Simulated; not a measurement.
# Sr2CoO4, PBE: a self-consistent calculation at fixed positions

Program: an electronic-structure code (development build), plane waves with its own PAW datasets. The cell is a known structure type with other elements put in, at an estimated volume. It was generated, and needn't be a real material.

## Input

Lengths are in Å, energies in eV and positions fractional. Keys for the starting density, mixing and convergence are left out.

```yaml
crystal:
  lattice:
    - [0.0, 3.87025, 0.0]
    - [3.87025, 0.0, 0.0]
    - [1.935125, 1.935125, -6.380904]
  atoms:
    - { symbol: Sr, position: [0.14684, 0.14684, 0.70632] }
    - { symbol: Sr, position: [0.85316, 0.85316, 0.29368] }
    - { symbol: Co, position: [0.5, 0.5, 0.0] }
    - { symbol: O, position: [0.5, 0.0, 0.0] }
    - { symbol: O, position: [0.0, 0.5, 0.0] }
    - { symbol: O, position: [0.3381, 0.3381, 0.3238] }
    - { symbol: O, position: [0.6619, 0.6619, 0.6762] }
kpoints:
  mp_grid: { grid: [5, 5, 3], shift: [0.5, 0.5, 0.5] }
magnetization:
  spin_polarized: true
  magnetic_field: 11.52
scf:
  occupations: { method: gaussian, width: 0.0909 }
hamiltonian:
  pseudopotentials: { kind: paw }
  xc: pbe
basis:
  ecutwfc: 420
```

## Result

- Free energy: -14488.6244 eV per cell, -2069.8035 eV per atom (its zero depends on the PAW datasets)
- Energy extrapolated to zero smearing: -14488.6132 eV per cell
- Valence electrons: 61
- k-points at the start of the run: 24
- Spin: collinear
- Total spin moment of the cell: about 2.5 μB

Electrons near each atom are the smooth valence density's integral over a sphere (radii in Å: Sr 1.40, Co 1.39, O 0.95). The spheres may overlap, only waves up to 11 Å⁻¹ are summed, and the values aren't ionic charges. The spin moments are the program's own, from other spheres that don't overlap.

| Atom | Electrons | Spin moment, μB |
|---|---|---|
| Sr 1 | 8.07 | 0.00 |
| Sr 2 | 8.07 | 0.00 |
| Co 3 | 17.24 | 1.83 |
| O 4 | 5.64 | 0.22 |
| O 5 | 5.64 | 0.22 |
| O 6 | 5.57 | 0.00 |
| O 7 | 5.57 | 0.00 |

Long-wave Fourier components of the smooth valence density, as its integral over the cell times exp(-iG·r), in electrons:

| h k l | d, Å | Re | Im |
|---|---|---|---|
| 0 0 1 | 6.381 | 17.4 | 0.00 |
| 0 1 0 | 3.704 | -11.8 | 0.00 |
| 0 1 1 | 3.704 | -11.8 | 0.00 |
| 1 0 0 | 3.704 | -11.8 | 0.00 |
| 1 0 1 | 3.704 | -11.8 | 0.00 |
| 0 0 2 | 3.191 | 7.72 | 0.00 |
| 0 1 2 | 2.863 | -11.5 | 0.00 |
| 0 1 -1 | 2.863 | -11.5 | 0.00 |
| 1 0 2 | 2.863 | -11.5 | 0.00 |
| 1 0 -1 | 2.863 | -11.5 | 0.00 |
| 1 1 1 | 2.737 | 20.1 | 0.00 |
| 1 -1 0 | 2.737 | 20.1 | 0.00 |
| 1 1 0 | 2.515 | -2.17 | 0.00 |
| 1 1 2 | 2.515 | -2.17 | 0.00 |

This state isn't known to be the ground state.
